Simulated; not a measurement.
# Lu6S8, a composed functional: a self-consistent calculation at fixed positions

Program: an electronic-structure code (development build), plane waves with its own PAW datasets. The cell is a known structure type with other elements put in, at an estimated volume. It was generated, and needn't be a real material.

## Input

Lengths are in Å, energies in eV and positions fractional. Keys for the starting density, mixing and convergence are left out.

```yaml
crystal:
  lattice:
    - [-4.104753, 4.104753, 4.104753]
    - [4.104753, -4.104753, 4.104753]
    - [4.104753, 4.104753, -4.104753]
  atoms:
    - { symbol: Lu, position: [0.25, 0.625, 0.375] }
    - { symbol: Lu, position: [0.375, 0.25, 0.625] }
    - { symbol: Lu, position: [0.75, 0.875, 0.125] }
    - { symbol: Lu, position: [0.125, 0.75, 0.875] }
    - { symbol: Lu, position: [0.625, 0.375, 0.25] }
    - { symbol: Lu, position: [0.875, 0.125, 0.75] }
    - { symbol: S, position: [0.166, 0.166, 0.166] }
    - { symbol: S, position: [0.834, 0.5, 0.0] }
    - { symbol: S, position: [0.5, 0.0, 0.334] }
    - { symbol: S, position: [0.0, 0.834, 0.5] }
    - { symbol: S, position: [0.334, 0.5, 0.0] }
    - { symbol: S, position: [0.666, 0.666, 0.666] }
    - { symbol: S, position: [0.0, 0.334, 0.5] }
    - { symbol: S, position: [0.5, 0.0, 0.834] }
kpoints:
  mp_grid: { grid: [3, 3, 3], shift: [0.0, 0.0, 0.0] }
magnetization:
  spin_polarized: false
scf:
  occupations: { method: methfessel_paxton, width: 0.0279 }
  lower_state_search: "off"
hamiltonian:
  pseudopotentials: { kind: paw }
  xc: { exchange: rpw86, correlation: lda }
basis:
  ecutwfc: 420
```

## Result

- Free energy: -96802.1254 eV per cell, -6914.4375 eV per atom (its zero depends on the PAW datasets)
- Energy extrapolated to zero smearing: -96802.1250 eV per cell
- Valence electrons: 198
- k-points at the start of the run: 4
- Spin: not polarised

Electrons near each atom are the smooth valence density's integral over a sphere (radii in Å: Lu 1.40, S 1.32). The spheres may overlap, only waves up to 11 Å⁻¹ are summed, and the values aren't ionic charges.

| Atom | Electrons |
|---|---|
| Lu 1 | 22.83 |
| Lu 2 | 22.83 |
| Lu 3 | 22.83 |
| Lu 4 | 22.83 |
| Lu 5 | 22.83 |
| Lu 6 | 22.83 |
| S 7 | 5.54 |
| S 8 | 5.54 |
| S 9 | 5.54 |
| S 10 | 5.54 |
| S 11 | 5.54 |
| S 12 | 5.54 |
| S 13 | 5.54 |
| S 14 | 5.54 |

Long-wave Fourier components of the smooth valence density, as the integral over the cell of the density times exp(-iG·r), in electrons:

| h k l | d, Å | Re | Im |
|---|---|---|---|
| 0 1 1 | 3.352 | 26.8 | 45.9 |
| 0 1 -2 | 3.352 | 26.8 | 45.9 |
| 0 2 -1 | 3.352 | -26.8 | 45.9 |
| 1 0 1 | 3.352 | 26.8 | 45.9 |
| 1 0 -2 | 3.352 | -26.8 | -45.9 |
| 1 1 0 | 3.352 | 26.8 | 45.9 |
| 1 1 -2 | 3.352 | -26.8 | -45.9 |
| 1 -2 0 | 3.352 | 26.8 | 45.9 |
| 1 -2 1 | 3.352 | -26.8 | -45.9 |
| 2 0 -1 | 3.352 | 26.8 | -45.9 |
| 2 -1 0 | 3.352 | -26.8 | 45.9 |
| 2 -1 -1 | 3.352 | -26.8 | 45.9 |
| 0 0 2 | 2.902 | -28.4 | 0.00 |
| 0 2 0 | 2.902 | -28.4 | 0.00 |

This state isn't known to be the ground state.
